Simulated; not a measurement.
# F10K4Sb2, r2SCAN: a self-consistent calculation at fixed positions

Program: an electronic-structure code (development build), plane waves with its own PAW datasets. The cell matches entry 1534341 of the Crystallography Open Database, at 1.002 times its volume per atom.

## Input

Lengths are in Å, energies in eV and positions fractional. Keys for the starting density, mixing and convergence are left out.

```yaml
crystal:
  lattice:
    - [6.247739, 0.0, 0.0]
    - [3.123869, -6.839092, 0.0]
    - [0.0, 0.0, -6.494886]
  atoms:
    - { symbol: F, position: [0.333, 0.778, 0.028] }
    - { symbol: F, position: [0.667, 0.222, 0.528] }
    - { symbol: F, position: [0.111, 0.222, 0.972] }
    - { symbol: F, position: [0.889, 0.778, 0.472] }
    - { symbol: F, position: [0.667, 0.222, 0.972] }
    - { symbol: F, position: [0.333, 0.778, 0.472] }
    - { symbol: F, position: [0.889, 0.778, 0.028] }
    - { symbol: F, position: [0.111, 0.222, 0.528] }
    - { symbol: K, position: [0.578, 0.844, 0.75] }
    - { symbol: K, position: [0.422, 0.156, 0.25] }
    - { symbol: K, position: [0.25, 0.5, 0.75] }
    - { symbol: K, position: [0.75, 0.5, 0.25] }
    - { symbol: Sb, position: [0.911, 0.178, 0.75] }
    - { symbol: Sb, position: [0.089, 0.822, 0.25] }
    - { symbol: F, position: [0.759, 0.482, 0.75] }
    - { symbol: F, position: [0.241, 0.518, 0.25] }
kpoints:
  mp_grid: { grid: [3, 3, 3], shift: [0.0, 0.5, 0.0] }
magnetization:
  spin_polarized: false
scf:
  occupations: { method: fermi_dirac, width: 0.0272 }
  lower_state_search: "off"
hamiltonian:
  pseudopotentials: { kind: paw }
  xc: r2scan
basis:
  ecutwfc: 500
```

## Result

- Free energy: -27281.1737 eV per cell, -1705.0734 eV per atom (its zero depends on the PAW datasets)
- Energy extrapolated to zero smearing: -27281.1737 eV per cell
- Valence electrons: 136
- k-points at the start of the run: 8
- Spin: not polarised

Electrons near each atom are the smooth valence density's integral over a sphere (radii in Å: F 0.96, K 1.40, Sb 1.40). The spheres may overlap, only waves up to 11 Å⁻¹ are summed, and the values aren't ionic charges.

| Atom | Electrons |
|---|---|
| F 1 | 6.76 |
| F 2 | 6.76 |
| F 3 | 6.76 |
| F 4 | 6.76 |
| F 5 | 6.76 |
| F 6 | 6.76 |
| F 7 | 6.76 |
| F 8 | 6.76 |
| K 9 | 7.88 |
| K 10 | 7.88 |
| K 11 | 7.79 |
| K 12 | 7.79 |
| Sb 13 | 13.34 |
| Sb 14 | 13.34 |
| F 15 | 6.74 |
| F 16 | 6.74 |

Long-wave Fourier components of the smooth valence density, as its integral over the cell times exp(-iG·r), in electrons:

| h k l | d, Å | Re | Im |
|---|---|---|---|
| 0 1 0 | 6.839 | 0.70 | 0.00 |
| 1 0 0 | 5.683 | 16.0 | 0.00 |
| 1 1 0 | 5.683 | 16.0 | 0.00 |
| 0 1 1 | 4.710 | 19.5 | 0.00 |
| 0 1 -1 | 4.710 | -19.5 | 0.00 |
| 1 0 1 | 4.277 | -18.3 | 0.00 |
| 1 0 -1 | 4.277 | 18.3 | 0.00 |
| 1 1 1 | 4.277 | 18.3 | 0.00 |
| 1 1 -1 | 4.277 | -18.3 | 0.00 |
| 1 2 0 | 3.683 | -9.11 | 0.00 |
| 1 -1 0 | 3.683 | -9.11 | 0.00 |
| 0 2 0 | 3.420 | -37.1 | 0.00 |
| 0 0 2 | 3.247 | -8.46 | 0.00 |
| 1 2 1 | 3.204 | 29.5 | 0.00 |

This state isn't known to be the ground state.
